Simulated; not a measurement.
# Re2Cl4, PBE: a self-consistent calculation at fixed positions

Program: an electronic-structure code (development build), plane waves with its own PAW datasets. The cell is a known structure type with other elements put in, at an estimated volume. It was generated, and needn't be a real material.

## Input

Lengths are in Å, energies in eV and positions fractional. Keys for the starting density, mixing and convergence are left out.

```yaml
crystal:
  lattice:
    - [6.003287, 0.0, 0.0]
    - [0.0, 6.656474, 0.0]
    - [0.0, 0.0, 3.5051]
  atoms:
    - { symbol: Re, position: [0.0, 0.0, 0.0], spin: 2, spin_axis: [0.44721, 0.0, 0.89443] }
    - { symbol: Re, position: [0.5, 0.5, 0.5], spin: 2, spin_axis: [0.44721, 0.0, -0.89443] }
    - { symbol: Cl, position: [0.278, 0.362, 0.0] }
    - { symbol: Cl, position: [0.722, 0.638, 0.0] }
    - { symbol: Cl, position: [0.778, 0.138, 0.5] }
    - { symbol: Cl, position: [0.222, 0.862, 0.5] }
kpoints:
  mp_grid: { grid: [3, 3, 5], shift: [0.0, 0.0, 0.5] }
magnetization:
  noncollinear: true
  spin_orbit: false
scf:
  occupations: { method: fermi_dirac }
hamiltonian:
  pseudopotentials: { kind: paw }
  xc: pbe
basis:
  ecutwfc: 420
```

## Result

- Free energy: -26051.5342 eV per cell, -4341.9224 eV per atom (its zero depends on the PAW datasets)
- Energy extrapolated to zero smearing: -26051.4458 eV per cell
- Valence electrons: 58
- k-points at the start of the run: 12
- Spin: spinor wavefunctions
- Total spin moment of the cell: about (0.0, 0.0, 0.0) μB

Electrons near each atom are the smooth valence density's integral over a sphere (radii in Å: Re 1.40, Cl 1.28). The spheres may overlap, only waves up to 11 Å⁻¹ are summed, and the values aren't ionic charges. The spin moments are the program's own, under a smooth weight round each atom that overlaps its neighbours', so an atom can show some of a neighbour's spin and they needn't add up to the total.

| Atom | Electrons | Spin moment (x, y, z), μB |
|---|---|---|
| Re 1 | 13.52 | 0.00, 0.00, 1.59 |
| Re 2 | 13.52 | 0.00, 0.00, -1.59 |
| Cl 3 | 6.33 | 0.00, 0.00, -0.06 |
| Cl 4 | 6.33 | 0.00, 0.00, -0.06 |
| Cl 5 | 6.33 | 0.00, 0.00, 0.06 |
| Cl 6 | 6.33 | 0.00, 0.00, 0.06 |

Long-wave Fourier components of the smooth valence density, as its integral over the cell times exp(-iG·r), in electrons:

| h k l | d, Å | Re | Im |
|---|---|---|---|
| 1 1 0 | 4.458 | 24.5 | 0.00 |
| 1 -1 0 | 4.458 | 24.5 | 0.00 |
| 0 2 0 | 3.328 | 15.7 | 0.00 |
| 0 1 1 | 3.101 | 7.61 | 0.00 |
| 0 1 -1 | 3.101 | 7.61 | 0.00 |
| 1 0 1 | 3.027 | 14.2 | 0.00 |
| 1 0 -1 | 3.027 | 14.2 | 0.00 |
| 2 0 0 | 3.002 | 3.53 | 0.00 |
| 1 2 0 | 2.911 | 12.8 | 0.00 |
| 1 -2 0 | 2.911 | -12.8 | 0.00 |
| 1 1 1 | 2.755 | -9.13 | 0.00 |
| 1 1 -1 | 2.755 | -9.13 | 0.00 |
| 1 -1 1 | 2.755 | 9.13 | 0.00 |
| 1 -1 -1 | 2.755 | 9.13 | 0.00 |

This state isn't known to be the ground state.
